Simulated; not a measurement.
# Se2TbRb, r2SCAN: a self-consistent calculation at fixed positions

Program: an electronic-structure code (development build), plane waves with its own PAW datasets. The cell matches entry 4318775 of the Crystallography Open Database, at 1.050 times its volume per atom.

## Input

Lengths are in Å, energies in eV and positions fractional. Keys for the starting density, mixing and convergence are left out.

```yaml
crystal:
  lattice:
    - [2.144218, 3.713887, 0.0]
    - [-2.144218, 3.713887, 0.0]
    - [0.0, -2.475925, 8.005311]
  atoms:
    - { symbol: Se, position: [0.23272, 0.23272, 0.69816] }
    - { symbol: Se, position: [0.76728, 0.76728, 0.30184] }
    - { symbol: Tb, position: [0.5, 0.5, 0.5] }
    - { symbol: Rb, position: [0.0, 0.0, 0.0] }
kpoints:
  mp_grid: { grid: [5, 5, 3], shift: [0.0, 0.0, 0.5] }
magnetization:
  spin_polarized: false
scf:
  occupations: { method: fermi_dirac }
  lower_state_search: standard
hamiltonian:
  pseudopotentials: { kind: paw }
  xc: r2scan
basis:
  ecutwfc: 500
```

## Result

- Free energy: -24193.3727 eV per cell, -6048.3432 eV per atom (its zero depends on the PAW datasets)
- Energy extrapolated to zero smearing: -24193.3611 eV per cell
- Valence electrons: 60
- k-points at the start of the run: 24
- Spin: not polarised

Electrons near each atom are the smooth valence density's integral over a sphere (radii in Å: Se 1.40, Tb 1.40, Rb 1.40). The spheres may overlap, only waves up to 11 Å⁻¹ are summed, and the values aren't ionic charges.

| Atom | Electrons |
|---|---|
| Se 1 | 15.10 |
| Se 2 | 15.10 |
| Tb 3 | 16.61 |
| Rb 4 | 7.45 |

Long-wave Fourier components of the smooth valence density, as its integral over the cell times exp(-iG·r), in electrons:

| h k l | d, Å | Re | Im |
|---|---|---|---|
| 0 0 1 | 8.005 | -19.2 | 0.00 |
| 0 0 2 | 4.003 | -1.09 | 0.00 |
| 0 1 0 | 3.670 | -5.25 | 0.00 |
| 1 0 0 | 3.670 | -5.25 | 0.00 |
| 1 1 -1 | 3.670 | -5.23 | 0.00 |
| 1 1 0 | 3.548 | -5.72 | 0.00 |
| 0 1 -1 | 3.548 | -5.72 | 0.00 |
| 1 0 -1 | 3.548 | -5.72 | 0.00 |
| 0 1 1 | 3.159 | 37.0 | 0.00 |
| 1 0 1 | 3.159 | 37.0 | 0.00 |
| 1 1 -2 | 3.159 | 37.0 | 0.00 |
| 1 1 1 | 2.938 | 3.86 | 0.00 |
| 0 1 -2 | 2.938 | 3.85 | 0.00 |
| 1 0 -2 | 2.938 | 3.85 | 0.00 |

This state isn't known to be the ground state.
